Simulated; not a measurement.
# TaMn3N, a composed functional +U: a self-consistent calculation at fixed positions

Program: an electronic-structure code (development build), plane waves with its own PAW datasets. The cell is a known structure type with other elements put in, at an estimated volume. It was generated, and needn't be a real material.

## Input

Lengths are in Å, energies in eV and positions fractional. Keys for the starting density, mixing and convergence are left out.

```yaml
crystal:
  lattice:
    - [3.977621, 0.0, 0.0]
    - [0.0, 3.977621, 0.0]
    - [0.0, 0.0, 3.977621]
  atoms:
    - { symbol: Ta, position: [0.0, 0.0, 0.0] }
    - { symbol: Mn, position: [0.0, 0.5, 0.5] }
    - { symbol: Mn, position: [0.5, 0.0, 0.5] }
    - { symbol: Mn, position: [0.5, 0.5, 0.0] }
    - { symbol: "N", position: [0.5, 0.5, 0.5] }
kpoints:
  mp_grid: { grid: [5, 5, 5], shift: [0.5, 0.5, 0.5] }
magnetization:
  spin_polarized: false
scf:
  occupations: { method: fermi_dirac, width: 0.0166 }
  lower_state_search: "off"
hamiltonian:
  pseudopotentials: { kind: paw }
  xc: { exchange: { rpbe: 0.81, pbe: 0.19 }, correlation: lda }
  hubbard:
    projectors: all-electron-ortho-atomic
    sites: [{ species: Ta, l: d, u_eff: 2.66 }]
basis:
  ecutwfc: 420
```

## Result

- Free energy: -22203.3342 eV per cell, -4440.6668 eV per atom (its zero depends on the PAW datasets)
- Energy extrapolated to zero smearing: -22203.3321 eV per cell
- Valence electrons: 63
- k-points at the start of the run: 10
- Spin: not polarised

Electrons near each atom are the smooth valence density's integral over a sphere (radii in Å: Ta 1.40, Mn 1.40, N 1.02). The spheres may overlap, only waves up to 11 Å⁻¹ are summed, and the values aren't ionic charges.

| Atom | Electrons |
|---|---|
| Ta 1 | 11.05 |
| Mn 2 | 15.00 |
| Mn 3 | 15.00 |
| Mn 4 | 15.00 |
| N 5 | 5.07 |

Eigenvalues of the Hubbard occupation matrices (for one spin):

- Ta 1 5d: 0.38 0.38 0.38 0.39 0.39

Long-wave Fourier components of the smooth valence density, as its integral over the cell times exp(-iG·r), in electrons:

| h k l | d, Å | Re | Im |
|---|---|---|---|
| 0 0 1 | 3.978 | -7.39 | 0.00 |
| 0 1 0 | 3.978 | -7.39 | 0.00 |
| 1 0 0 | 3.978 | -7.39 | 0.00 |
| 0 1 1 | 2.813 | -0.94 | 0.00 |
| 0 1 -1 | 2.813 | -0.94 | 0.00 |
| 1 0 1 | 2.813 | -0.94 | 0.00 |
| 1 0 -1 | 2.813 | -0.94 | 0.00 |
| 1 1 0 | 2.813 | -0.94 | 0.00 |
| 1 -1 0 | 2.813 | -0.94 | 0.00 |
| 1 1 1 | 2.296 | 27.5 | 0.00 |
| 1 1 -1 | 2.296 | 27.5 | 0.00 |
| 1 -1 1 | 2.296 | 27.5 | 0.00 |
| 1 -1 -1 | 2.296 | 27.5 | 0.00 |
| 0 0 2 | 1.989 | 27.8 | 0.00 |

This state isn't known to be the ground state.
